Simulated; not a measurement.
# BrCr, r2SCANh: a self-consistent calculation at fixed positions

Program: an electronic-structure code (development build), plane waves with its own PAW datasets. The cell is a known structure type with other elements put in, at an estimated volume. It was generated, and needn't be a real material.

## Input

Lengths are in Å, energies in eV and positions fractional. Keys for the starting density, mixing and convergence are left out.

```yaml
crystal:
  lattice:
    - [3.518479, 0.0, 0.0]
    - [0.0, 3.518479, 0.0]
    - [0.0, 0.0, 3.518479]
  atoms:
    - { symbol: Br, position: [0.5, 0.5, 0.5] }
    - { symbol: Cr, position: [0.0, 0.0, 0.0] }
kpoints:
  mp_grid: { grid: [3, 3, 3], shift: [0, 0, 0] }
magnetization:
  spin_polarized: false
scf:
  occupations: { method: fermi_dirac }
hamiltonian:
  pseudopotentials: { kind: paw }
  xc: r2scanh
basis:
  ecutwfc: 500
```

## Result

The hybrid ran on the mesh above. Its free energy and density were then corrected to a 5×5×5 mesh, by adding the change that an r2SCAN run showed between the two meshes.

- Free energy: -6170.9018 eV per cell, -3085.4509 eV per atom (its zero depends on the PAW datasets)
- Valence electrons: 21
- k-points at the start of the run: 4
- Spin: not polarised

Electrons near each atom are the smooth valence density's integral over a sphere (radii in Å: Br 1.40, Cr 1.40). The spheres may overlap, only waves up to 11 Å⁻¹ are summed, and the values aren't ionic charges.

| Atom | Electrons |
|---|---|
| Br 1 | 6.07 |
| Cr 2 | 12.70 |

Long-wave Fourier components of the smooth valence density, as its integral over the cell times exp(-iG·r), in electrons:

| h k l | d, Å | Re | Im |
|---|---|---|---|
| 0 0 1 | 3.518 | 6.61 | 0.00 |
| 0 1 0 | 3.518 | 6.61 | 0.00 |
| 1 0 0 | 3.518 | 6.61 | 0.00 |
| 0 1 1 | 2.488 | 10.0 | 0.00 |
| 0 1 -1 | 2.488 | 10.0 | 0.00 |
| 1 0 1 | 2.488 | 10.0 | 0.00 |
| 1 0 -1 | 2.488 | 10.0 | 0.00 |
| 1 1 0 | 2.488 | 10.0 | 0.00 |
| 1 -1 0 | 2.488 | 10.0 | 0.00 |
| 1 1 1 | 2.031 | 5.97 | 0.00 |
| 1 1 -1 | 2.031 | 5.97 | 0.00 |
| 1 -1 1 | 2.031 | 5.97 | 0.00 |
| 1 -1 -1 | 2.031 | 5.97 | 0.00 |
| 0 0 2 | 1.759 | 6.20 | 0.00 |

A later search on this cell and these settings reached a state 49 meV per atom lower, so the state above isn't the ground state.
